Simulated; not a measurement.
# Pt2H8Cs4, a composed functional: a self-consistent calculation at fixed positions

Program: an electronic-structure code (development build), plane waves with its own PAW datasets. The cell is a known structure type with other elements put in, at an estimated volume. It was generated, and needn't be a real material.

## Input

Lengths are in Å, energies in eV and positions fractional. Keys for the starting density, mixing and convergence are left out.

```yaml
crystal:
  lattice:
    - [5.980836, 0.0, 0.0]
    - [0.0, 5.980836, 0.0]
    - [0.0, 0.0, 8.662676]
  atoms:
    - { symbol: Pt, position: [0.0, 0.0, 0.0] }
    - { symbol: Pt, position: [0.5, 0.5, 0.5] }
    - { symbol: H, position: [0.201, 0.201, 0.0] }
    - { symbol: H, position: [0.299, 0.701, 0.5] }
    - { symbol: H, position: [0.799, 0.799, 0.0] }
    - { symbol: H, position: [0.701, 0.299, 0.5] }
    - { symbol: H, position: [0.0, 0.0, 0.195] }
    - { symbol: H, position: [0.5, 0.5, 0.695] }
    - { symbol: H, position: [0.5, 0.5, 0.305] }
    - { symbol: H, position: [0.0, 0.0, 0.805] }
    - { symbol: Cs, position: [0.0, 0.5, 0.25] }
    - { symbol: Cs, position: [0.0, 0.5, 0.75] }
    - { symbol: Cs, position: [0.5, 0.0, 0.25] }
    - { symbol: Cs, position: [0.5, 0.0, 0.75] }
kpoints:
  mp_grid: { grid: [3, 3, 2], shift: [0.5, 0.5, 0.0] }
magnetization:
  spin_polarized: false
scf:
  occupations: { method: fermi_dirac, width: 0.1007 }
  lower_state_search: "off"
hamiltonian:
  pseudopotentials: { kind: paw }
  xc: { exchange: b88, correlation: lyp }
basis:
  ecutwfc: 420
```

## Result

- Free energy: -47988.8525 eV per cell, -3427.7752 eV per atom (its zero depends on the PAW datasets)
- Energy extrapolated to zero smearing: -47988.8525 eV per cell
- Valence electrons: 80
- k-points at the start of the run: 6
- Spin: not polarised

Electrons near each atom are the smooth valence density's integral over a sphere (radii in Å: Pt 1.40, H 0.66, Cs 1.40). The spheres may overlap, only waves up to 11 Å⁻¹ are summed, and the values aren't ionic charges.

| Atom | Electrons |
|---|---|
| Pt 1 | 17.23 |
| Pt 2 | 17.23 |
| H 3 | 0.70 |
| H 4 | 0.70 |
| H 5 | 0.70 |
| H 6 | 0.70 |
| H 7 | 0.71 |
| H 8 | 0.71 |
| H 9 | 0.71 |
| H 10 | 0.71 |
| Cs 11 | 6.70 |
| Cs 12 | 6.70 |
| Cs 13 | 6.70 |
| Cs 14 | 6.70 |

Long-wave Fourier components of the smooth valence density, as its integral over the cell times exp(-iG·r), in electrons:

| h k l | d, Å | Re | Im |
|---|---|---|---|
| 0 1 1 | 4.922 | 32.2 | 0.00 |
| 0 1 -1 | 4.922 | 32.2 | 0.00 |
| 1 0 1 | 4.922 | 32.2 | 0.00 |
| 1 0 -1 | 4.922 | 32.2 | 0.00 |
| 0 0 2 | 4.331 | 8.32 | 0.00 |
| 1 1 0 | 4.229 | 11.6 | 0.00 |
| 1 -1 0 | 4.229 | 11.6 | 0.00 |
| 1 1 1 | 3.800 | -3.14 | 0.00 |
| 1 1 -1 | 3.800 | -3.14 | 0.00 |
| 1 -1 1 | 3.800 | 3.14 | 0.00 |
| 1 -1 -1 | 3.800 | 3.14 | 0.00 |
| 1 1 2 | 3.026 | 32.0 | 0.00 |
| 1 1 -2 | 3.026 | 32.0 | 0.00 |
| 1 -1 2 | 3.026 | 32.0 | 0.00 |

This state isn't known to be the ground state.
